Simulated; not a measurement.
# Cs2Br12, a composed functional: a self-consistent calculation at fixed positions

Program: an electronic-structure code (development build), plane waves with its own PAW datasets. The system is an isolated atom, molecule or cluster in a periodic box.

## Input

Lengths are in Å, energies in eV and positions fractional. Keys for the starting density, mixing and convergence are left out.

```yaml
crystal:
  lattice:
    - [13.920434, 0.0, 0.0]
    - [0.0, 14.757202, 0.0]
    - [0.0, 0.0, 14.70189]
  atoms:
    - { symbol: Cs, position: [0.495767395, 0.475342381, 0.494829795] }
    - { symbol: Br, position: [0.515363187, 0.506576318, 0.748265419] }
    - { symbol: Br, position: [0.713338159, 0.427612033, 0.365134311] }
    - { symbol: Br, position: [0.458467655, 0.47388271, 0.251734581] }
    - { symbol: Br, position: [0.516508692, 0.266921178, 0.621421053] }
    - { symbol: Br, position: [0.496613141, 0.695661015, 0.628371019] }
    - { symbol: Br, position: [0.703075078, 0.635381123, 0.47090113] }
    - { symbol: Br, position: [0.734133705, 0.433307786, 0.595359994] }
    - { symbol: Br, position: [0.309892891, 0.546625308, 0.653454945] }
    - { symbol: Br, position: [0.454045711, 0.672540945, 0.358172914] }
    - { symbol: Br, position: [0.499023804, 0.250791052, 0.398339242] }
    - { symbol: Br, position: [0.314098944, 0.311341022, 0.523830407] }
    - { symbol: Br, position: [0.265866295, 0.535021057, 0.383970613] }
    - { symbol: Cs, position: [0.268618497, 0.749208948, 0.522045249] }
kpoints:
  mp_grid: { grid: [1, 1, 1], shift: [0.0, 0.0, 0.0] }
magnetization:
  spin_polarized: false
scf:
  occupations: { method: gaussian, width: 0.0163 }
  lower_state_search: "off"
hamiltonian:
  pseudopotentials: { kind: paw }
  xc: { exchange: r2scan, correlation: pbe }
basis:
  ecutwfc: 500
```

## Result

- Free energy: -44875.9504 eV per cell, -3205.4250 eV per atom (its zero depends on the PAW datasets)
- Energy extrapolated to zero smearing: -44875.9390 eV per cell
- Valence electrons: 102
- k-points at the start of the run: 1
- Spin: not polarised

Electrons near each atom are the smooth valence density's integral over a sphere (radii in Å: Cs 1.40, Br 1.40). The spheres may overlap, only waves up to 11 Å⁻¹ are summed, and the values aren't ionic charges.

| Atom | Electrons |
|---|---|
| Cs 1 | 6.71 |
| Br 2 | 5.77 |
| Br 3 | 5.78 |
| Br 4 | 5.79 |
| Br 5 | 5.78 |
| Br 6 | 5.85 |
| Br 7 | 5.78 |
| Br 8 | 5.79 |
| Br 9 | 5.86 |
| Br 10 | 5.84 |
| Br 11 | 5.79 |
| Br 12 | 5.79 |
| Br 13 | 5.85 |
| Cs 14 | 6.68 |

Long-wave Fourier components of the smooth valence density, as its integral over the cell times exp(-iG·r), in electrons:

| h k l | d, Å | Re | Im |
|---|---|---|---|
| 0 1 0 | 14.757 | -60.6 | 1.49 |
| 0 0 1 | 14.702 | -68.2 | 0.66 |
| 1 0 0 | 13.920 | -59.3 | -10.2 |
| 0 1 1 | 10.415 | 34.7 | -0.20 |
| 0 1 -1 | 10.415 | 37.2 | -2.37 |
| 1 1 0 | 10.126 | 41.4 | 4.15 |
| 1 -1 0 | 10.126 | 25.3 | -2.23 |
| 1 0 1 | 10.108 | 35.7 | 5.75 |
| 1 0 -1 | 10.108 | 34.4 | 8.44 |
| 1 1 1 | 8.339 | -19.6 | -0.90 |
| 1 1 -1 | 8.339 | -22.9 | -2.77 |
| 1 -1 1 | 8.339 | -12.5 | 4.86 |
| 1 -1 -1 | 8.339 | -10.8 | 4.90 |
| 0 2 0 | 7.379 | 4.74 | -2.71 |

This state isn't known to be the ground state.
